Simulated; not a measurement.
# BYbRh3, PBE: a self-consistent calculation at fixed positions

Program: an electronic-structure code (development build), plane waves with its own PAW datasets. The cell is strained, with displaced atoms. It was generated, and needn't be a real material.

## Input

Lengths are in Å, energies in eV and positions fractional. Keys for the starting density, mixing and convergence are left out.

```yaml
crystal:
  lattice:
    - [4.094771, -0.010928, 0.001508]
    - [-0.010928, 4.089373, 0.007519]
    - [0.001508, 0.007519, 4.072246]
  atoms:
    - { symbol: B, position: [0.490459, 0.494513, 0.512953] }
    - { symbol: Yb, position: [0.993088, 0.975179, 0.99483] }
    - { symbol: Rh, position: [0.002897, 0.505399, 0.496218] }
    - { symbol: Rh, position: [0.497668, 0.006436, 0.504099] }
    - { symbol: Rh, position: [0.526329, 0.50909, 0.989072] }
kpoints:
  mp_grid: { grid: [5, 5, 5], shift: [0.0, 0.0, 0.0] }
magnetization:
  spin_polarized: false
scf:
  occupations: { method: fermi_dirac }
  lower_state_search: "off"
hamiltonian:
  pseudopotentials: { kind: paw }
  xc: pbe
basis:
  ecutwfc: 420
```

## Result

- Free energy: -33162.1007 eV per cell, -6632.4201 eV per atom (its zero depends on the PAW datasets)
- Energy extrapolated to zero smearing: -33161.9367 eV per cell
- Valence electrons: 78
- k-points at the start of the run: 63
- Spin: not polarised

Electrons near each atom are the smooth valence density's integral over a sphere (radii in Å: B 1.15, Yb 1.40, Rh 1.40). The spheres may overlap, only waves up to 11 Å⁻¹ are summed, and the values aren't ionic charges.

| Atom | Electrons |
|---|---|
| B 1 | 3.75 |
| Yb 2 | 22.29 |
| Rh 3 | 16.62 |
| Rh 4 | 16.61 |
| Rh 5 | 16.65 |

Long-wave Fourier components of the smooth valence density, as the integral over the cell of the density times exp(-iG·r), in electrons:

| h k l | d, Å | Re | Im |
|---|---|---|---|
| 1 0 0 | 4.095 | 4.23 | 2.44 |
| 0 1 0 | 4.089 | 3.85 | 3.57 |
| 0 0 1 | 4.072 | 4.04 | 1.72 |
| 1 -1 0 | 2.901 | 6.80 | -3.64 |
| 0 1 1 | 2.891 | 6.67 | 3.40 |
| 1 0 1 | 2.889 | 6.93 | 2.01 |
| 1 0 -1 | 2.886 | 7.19 | 3.66 |
| 1 1 0 | 2.886 | 6.36 | 1.85 |
| 0 1 -1 | 2.880 | 6.86 | 3.01 |
| 1 -1 -1 | 2.365 | 37.8 | -2.98 |
| 1 -1 1 | 2.361 | 38.0 | -0.79 |
| 1 1 1 | 2.358 | 37.5 | 1.20 |
| 1 1 -1 | 2.351 | 37.3 | -0.94 |
| 2 0 0 | 2.047 | 32.9 | -1.16 |

This state isn't known to be the ground state.
